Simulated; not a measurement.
# Sc2Ni2F6, BLYP +U: a self-consistent calculation at fixed positions

Program: an electronic-structure code (development build), plane waves with its own PAW datasets. The cell is a known structure type with other elements put in, at an estimated volume. It was generated, and needn't be a real material.

## Input

Lengths are in Å, energies in eV and positions fractional. Keys for the starting density, mixing and convergence are left out.

```yaml
crystal:
  lattice:
    - [3.743798, 3.743798, 0.0]
    - [3.743798, -3.743798, 0.0]
    - [0.0, 0.0, 3.743798]
  atoms:
    - { symbol: Sc, position: [0.0, 0.0, 0.0], spin: 0.0 }
    - { symbol: Sc, position: [0.5, 0.5, 0.0], spin: 0.0 }
    - { symbol: Ni, position: [0.0, 0.5, 0.5], spin: 2.0 }
    - { symbol: Ni, position: [0.5, 0.0, 0.5], spin: -2.0 }
    - { symbol: F, position: [0.0, 0.5, 0.0], spin: 0.0 }
    - { symbol: F, position: [0.5, 0.0, 0.0], spin: 0.0 }
    - { symbol: F, position: [0.25, 0.75, 0.5], spin: 0.0 }
    - { symbol: F, position: [0.75, 0.25, 0.5], spin: 0.0 }
    - { symbol: F, position: [0.25, 0.25, 0.5], spin: 0.0 }
    - { symbol: F, position: [0.75, 0.75, 0.5], spin: 0.0 }
kpoints:
  mp_grid: { grid: [4, 4, 5], shift: [0.5, 0.5, 0.0] }
magnetization:
  spin_polarized: true
  magnetic_field: -78.32
scf:
  occupations: { method: fermi_dirac }
hamiltonian:
  pseudopotentials: { kind: paw }
  xc: blyp
  hubbard:
    projectors: all-electron-ortho-atomic
    sites: [{ species: Ni, l: d, u_eff: 6.77 }]
basis:
  ecutwfc: 420
```

## Result

- Free energy: -20839.9890 eV per cell, -2083.9989 eV per atom (its zero depends on the PAW datasets)
- Energy extrapolated to zero smearing: -20839.8960 eV per cell
- Valence electrons: 100
- k-points at the start of the run: 40 (the crystal's symmetry wasn't imposed)
- Spin: collinear
- Total spin moment of the cell: about 0.0 μB

Electrons near each atom are the smooth valence density's integral over a sphere (radii in Å: Sc 1.40, Ni 1.38, F 0.96). The spheres may overlap, only waves up to 11 Å⁻¹ are summed, and the values aren't ionic charges. The spin moments are the program's own, from other spheres that don't overlap.

| Atom | Electrons | Spin moment, μB |
|---|---|---|
| Sc 1 | 9.47 | 0.87 |
| Sc 2 | 9.48 | -0.88 |
| Ni 3 | 19.09 | 1.25 |
| Ni 4 | 19.09 | -1.25 |
| F 5 | 6.82 | 0.04 |
| F 6 | 6.82 | -0.04 |
| F 7 | 6.82 | 0.00 |
| F 8 | 6.82 | 0.00 |
| F 9 | 6.82 | 0.00 |
| F 10 | 6.82 | 0.00 |

Long-wave Fourier components of the smooth valence density, as its integral over the cell times exp(-iG·r), in electrons:

| h k l | d, Å | Re | Im |
|---|---|---|---|
| 1 1 0 | 3.744 | -26.7 | 0.00 |
| 0 0 1 | 3.744 | -26.6 | 0.00 |
| 1 -1 0 | 3.744 | -26.7 | 0.00 |
| 1 1 1 | 2.647 | 27.0 | 0.00 |
| 1 1 -1 | 2.647 | 27.0 | 0.00 |
| 2 0 0 | 2.647 | 27.0 | 0.00 |
| 0 2 0 | 2.647 | 27.0 | 0.00 |
| 1 -1 1 | 2.647 | 27.0 | 0.00 |
| 1 -1 -1 | 2.647 | 27.0 | 0.00 |
| 0 2 1 | 2.162 | 12.7 | 0.00 |
| 0 2 -1 | 2.162 | 12.7 | 0.00 |
| 2 0 1 | 2.162 | 12.7 | 0.00 |
| 2 0 -1 | 2.162 | 12.7 | 0.00 |
| 2 2 0 | 1.872 | 50.3 | 0.00 |

This state isn't known to be the ground state.
